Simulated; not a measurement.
# Te4Sm4, PBE: a self-consistent calculation at fixed positions

Program: an electronic-structure code (development build), plane waves with its own PAW datasets. The cell is strained, with displaced atoms. It was generated, and needn't be a real material.

## Input

Lengths are in Å, energies in eV and positions fractional. Keys for the starting density, mixing and convergence are left out.

```yaml
crystal:
  lattice:
    - [-3.295135, 0.00181, 3.302677]
    - [3.30122, -6.606042, 3.305141]
    - [3.299044, 6.607487, 3.310206]
  atoms:
    - { symbol: Te, position: [0.996149, 0.293866, 0.746816] }
    - { symbol: Te, position: [0.0867, 0.750214, 0.277395] }
    - { symbol: Te, position: [0.545981, 0.261872, 0.289198] }
    - { symbol: Te, position: [0.500366, 0.742432, 0.794612] }
    - { symbol: Sm, position: [0.014014, 0.02103, 0.070633], spin: 5.0 }
    - { symbol: Sm, position: [0.02731, 0.523861, 0.509273], spin: 5.0 }
    - { symbol: Sm, position: [0.573472, 0.98576, 0.483609], spin: 5.0 }
    - { symbol: Sm, position: [0.589833, 0.546354, 0.993371], spin: 5.0 }
kpoints:
  mp_grid: { grid: [4, 3, 3], shift: [0.5, 0.0, 0.0] }
magnetization:
  spin_polarized: true
scf:
  occupations: { method: gaussian, width: 0.1542 }
hamiltonian:
  pseudopotentials: { kind: paw }
  xc: pbe
basis:
  ecutwfc: 420
```

## Result

- Free energy: -60909.2076 eV per cell, -7613.6509 eV per atom (its zero depends on the PAW datasets)
- Energy extrapolated to zero smearing: -60908.9948 eV per cell
- Valence electrons: 128
- k-points at the start of the run: 18
- Spin: collinear
- Total spin moment of the cell: about 24.0 μB

Electrons near each atom are the smooth valence density's integral over a sphere (radii in Å: Te 1.40, Sm 1.40). The spheres may overlap, only waves up to 11 Å⁻¹ are summed, and the values aren't ionic charges. The spin moments are the program's own, from other spheres that don't overlap.

| Atom | Electrons | Spin moment, μB |
|---|---|---|
| Te 1 | 14.20 | -0.06 |
| Te 2 | 14.29 | -0.06 |
| Te 3 | 14.24 | -0.06 |
| Te 4 | 14.30 | -0.05 |
| Sm 5 | 13.73 | 5.80 |
| Sm 6 | 13.75 | 5.73 |
| Sm 7 | 13.74 | 5.79 |
| Sm 8 | 13.86 | 5.59 |

Long-wave Fourier components of the smooth valence density, as the integral over the cell of the density times exp(-iG·r), in electrons:

| h k l | d, Å | Re | Im |
|---|---|---|---|
| 0 0 1 | 7.631 | -3.60 | -6.00 |
| 0 1 0 | 7.628 | -5.20 | 6.12 |
| 0 1 -1 | 6.607 | -0.14 | 16.4 |
| 0 1 1 | 4.672 | -1.20 | -6.84 |
| 1 0 0 | 4.665 | 1.55 | 6.06 |
| 0 1 -2 | 3.985 | 7.17 | 11.8 |
| 1 0 1 | 3.985 | -5.98 | 0.29 |
| 0 2 -1 | 3.984 | 3.21 | -5.08 |
| 1 1 0 | 3.983 | 5.10 | -5.35 |
| 1 -1 0 | 3.978 | -10.2 | 4.92 |
| 1 0 -1 | 3.976 | 0.17 | 4.20 |
| 0 0 2 | 3.815 | -3.39 | 8.39 |
| 0 2 0 | 3.814 | -3.80 | -3.29 |
| 1 -1 1 | 3.812 | 0.11 | 0.57 |

This state isn't known to be the ground state. An open f shell has many self-consistent states, and a run often ends in a higher one.
